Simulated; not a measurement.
# Ca2Pd6O8, a composed functional: a self-consistent calculation at fixed positions

Program: an electronic-structure code (development build), plane waves with its own PAW datasets. The cell is strained, with displaced atoms. It was generated, and needn't be a real material.

## Input

Lengths are in Å, energies in eV and positions fractional. Keys for the starting density, mixing and convergence are left out.

```yaml
crystal:
  lattice:
    - [5.635212, 0.033281, 0.034729]
    - [0.033281, 5.657408, 0.03882]
    - [0.034729, 0.03882, 5.802833]
  atoms:
    - { symbol: Ca, position: [0.996494, 0.995086, 0.003565] }
    - { symbol: Ca, position: [0.49614, 0.49669, 0.502904] }
    - { symbol: Pd, position: [0.259664, 0.990542, 0.501618] }
    - { symbol: Pd, position: [0.505107, 0.753198, 0.00849] }
    - { symbol: Pd, position: [0.735353, 0.991137, 0.501277] }
    - { symbol: Pd, position: [0.498376, 0.250974, 0.9914] }
    - { symbol: Pd, position: [0.994318, 0.500328, 0.738191] }
    - { symbol: Pd, position: [0.012556, 0.520115, 0.250646] }
    - { symbol: O, position: [0.245044, 0.253675, 0.240836] }
    - { symbol: O, position: [0.24863, 0.747795, 0.753171] }
    - { symbol: O, position: [0.749462, 0.739906, 0.245275] }
    - { symbol: O, position: [0.745772, 0.244565, 0.75572] }
    - { symbol: O, position: [0.735236, 0.744158, 0.752072] }
    - { symbol: O, position: [0.756791, 0.246964, 0.245252] }
    - { symbol: O, position: [0.248953, 0.241526, 0.742146] }
    - { symbol: O, position: [0.24619, 0.747113, 0.249077] }
kpoints:
  mp_grid: { grid: [3, 3, 3], shift: [0.5, 0.0, 0.0] }
magnetization:
  spin_polarized: false
scf:
  occupations: { method: fermi_dirac }
  lower_state_search: "off"
hamiltonian:
  pseudopotentials: { kind: paw }
  xc: { exchange: { rpbe: 0.49, b88: 0.51 }, correlation: pbe }
basis:
  ecutwfc: 420
```

## Result

- Free energy: -50105.1236 eV per cell, -3131.5702 eV per atom (its zero depends on the PAW datasets)
- Energy extrapolated to zero smearing: -50105.0785 eV per cell
- Valence electrons: 176
- k-points at the start of the run: 14
- Spin: not polarised

Electrons near each atom are the smooth valence density's integral over a sphere (radii in Å: Ca 1.40, Pd 1.40, O 0.95). The spheres may overlap, only waves up to 11 Å⁻¹ are summed, and the values aren't ionic charges.

| Atom | Electrons |
|---|---|
| Ca 1 | 8.61 |
| Ca 2 | 8.61 |
| Pd 3 | 17.66 |
| Pd 4 | 17.77 |
| Pd 5 | 17.59 |
| Pd 6 | 17.70 |
| Pd 7 | 17.67 |
| Pd 8 | 17.98 |
| O 9 | 5.69 |
| O 10 | 5.70 |
| O 11 | 5.76 |
| O 12 | 5.72 |
| O 13 | 5.74 |
| O 14 | 5.65 |
| O 15 | 5.70 |
| O 16 | 5.80 |

Long-wave Fourier components of the smooth valence density, as its integral over the cell times exp(-iG·r), in electrons:

| h k l | d, Å | Re | Im |
|---|---|---|---|
| 0 0 1 | 5.802 | -0.51 | 0.22 |
| 0 1 0 | 5.657 | 0.05 | 3.83 |
| 1 0 0 | 5.635 | -2.49 | -0.41 |
| 0 1 1 | 4.078 | -9.48 | -0.82 |
| 1 0 1 | 4.067 | -14.3 | -0.32 |
| 0 1 -1 | 4.023 | -15.7 | -1.76 |
| 1 0 -1 | 4.018 | -11.3 | 2.30 |
| 1 1 0 | 4.016 | -16.3 | 2.08 |
| 1 -1 0 | 3.969 | -15.5 | -0.74 |
| 1 1 1 | 3.330 | 4.22 | 0.02 |
| 1 -1 -1 | 3.277 | 1.71 | -0.06 |
| 1 -1 1 | 3.274 | 4.41 | -0.11 |
| 1 1 -1 | 3.274 | 0.46 | 0.42 |
| 0 0 2 | 2.901 | -0.66 | -3.31 |

This state isn't known to be the ground state.
